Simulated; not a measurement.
# Se8Li4V4P4Nb4Cl4, r2SCAN: a self-consistent calculation at fixed positions

Program: an electronic-structure code (development build), plane waves with its own PAW datasets. The cell is a stack of two films. It was generated, and needn't be a real material.

## Input

Lengths are in Å, energies in eV and positions fractional. Keys for the starting density, mixing and convergence are left out.

```yaml
crystal:
  lattice:
    - [6.843898, -0.006262, 0.001746]
    - [-0.003341, 3.642798, 0.001685]
    - [0.005481, 0.009916, 21.459474]
  atoms:
    - { symbol: Se, position: [0.617023, 0.211167, 0.106366] }
    - { symbol: Se, position: [0.608997, 0.717444, 0.242334] }
    - { symbol: Se, position: [0.61211, 0.261321, 0.365372] }
    - { symbol: Se, position: [0.598308, 0.705618, 0.491279] }
    - { symbol: Se, position: [0.144984, 0.717426, 0.068684] }
    - { symbol: Se, position: [0.138803, 0.230019, 0.193048] }
    - { symbol: Se, position: [0.158576, 0.759146, 0.322074] }
    - { symbol: Se, position: [0.119455, 0.229914, 0.453728] }
    - { symbol: Li, position: [0.85667, 0.250178, 0.01828] }
    - { symbol: Li, position: [0.880914, 0.728096, 0.15203] }
    - { symbol: Li, position: [0.879879, 0.229126, 0.287559] }
    - { symbol: Li, position: [0.872366, 0.730869, 0.405435] }
    - { symbol: V, position: [0.354361, 0.238625, 0.021379] }
    - { symbol: V, position: [0.367947, 0.695473, 0.151303] }
    - { symbol: V, position: [0.352235, 0.240053, 0.281377] }
    - { symbol: V, position: [0.358417, 0.742796, 0.407107] }
    - { symbol: P, position: [0.189014, 0.367892, 0.706838] }
    - { symbol: P, position: [0.149587, 0.884328, 0.928147] }
    - { symbol: P, position: [0.680377, 0.340733, 0.791146] }
    - { symbol: P, position: [0.641338, 0.845341, 0.575381] }
    - { symbol: Nb, position: [0.070365, 0.348732, 0.83701] }
    - { symbol: Nb, position: [0.285233, 0.855352, 0.608878] }
    - { symbol: Nb, position: [0.563595, 0.392695, 0.657922] }
    - { symbol: Nb, position: [0.776114, 0.870831, 0.891575] }
    - { symbol: Cl, position: [0.949737, 0.35553, 0.562217] }
    - { symbol: Cl, position: [0.396409, 0.845799, 0.782649] }
    - { symbol: Cl, position: [0.456705, 0.32807, 0.938684] }
    - { symbol: Cl, position: [0.895686, 0.873324, 0.707726] }
kpoints:
  mp_grid: { grid: [3, 5, 1], shift: [0.0, 0.0, 0.0] }
magnetization:
  spin_polarized: false
scf:
  occupations: { method: fermi_dirac }
  lower_state_search: "off"
hamiltonian:
  pseudopotentials: { kind: paw }
  xc: r2scan
basis:
  ecutwfc: 500
```

## Result

- Free energy: -81946.4048 eV per cell, -2926.6573 eV per atom (its zero depends on the PAW datasets)
- Energy extrapolated to zero smearing: -81946.0516 eV per cell
- Valence electrons: 292
- k-points at the start of the run: 8
- Spin: not polarised

Electrons near each atom are the smooth valence density's integral over a sphere (radii in Å: Se 1.40, Li 1.40, V 1.40, P 1.39, Nb 1.40, Cl 1.28). The spheres may overlap, only waves up to 11 Å⁻¹ are summed, and the values aren't ionic charges.

| Atom | Electrons |
|---|---|
| Se 1 | 15.15 |
| Se 2 | 15.15 |
| Se 3 | 15.20 |
| Se 4 | 15.58 |
| Se 5 | 15.31 |
| Se 6 | 15.30 |
| Se 7 | 15.44 |
| Se 8 | 15.02 |
| Li 9 | 2.53 |
| Li 10 | 2.73 |
| Li 11 | 2.73 |
| Li 12 | 2.75 |
| V 13 | 12.62 |
| V 14 | 12.20 |
| V 15 | 12.33 |
| V 16 | 12.19 |
| P 17 | 4.26 |
| P 18 | 4.46 |
| P 19 | 4.22 |
| P 20 | 5.36 |
| Nb 21 | 11.03 |
| Nb 22 | 11.12 |
| Nb 23 | 11.20 |
| Nb 24 | 11.08 |
| Cl 25 | 6.20 |
| Cl 26 | 6.18 |
| Cl 27 | 6.55 |
| Cl 28 | 6.17 |

Long-wave Fourier components of the smooth valence density, as its integral over the cell times exp(-iG·r), in electrons:

| h k l | d, Å | Re | Im |
|---|---|---|---|
| 0 0 1 | 21.459 | -7.60 | -47.6 |
| 0 0 2 | 10.730 | -5.15 | -0.32 |
| 0 0 3 | 7.153 | -3.15 | -9.81 |
| 1 0 0 | 6.844 | -31.7 | -37.3 |
| 1 0 1 | 6.521 | -14.5 | 10.7 |
| 1 0 -1 | 6.519 | 33.3 | -23.7 |
| 1 0 2 | 5.771 | -5.63 | 11.3 |
| 1 0 -2 | 5.769 | 5.87 | -10.1 |
| 0 0 4 | 5.365 | -19.6 | -2.90 |
| 1 0 3 | 4.946 | -24.9 | -12.8 |
| 1 0 -3 | 4.944 | -4.58 | -13.6 |
| 0 0 5 | 4.292 | -9.28 | -22.5 |
| 1 0 4 | 4.223 | -4.12 | -8.47 |
| 1 0 -4 | 4.221 | 5.34 | 1.79 |

This state isn't known to be the ground state.
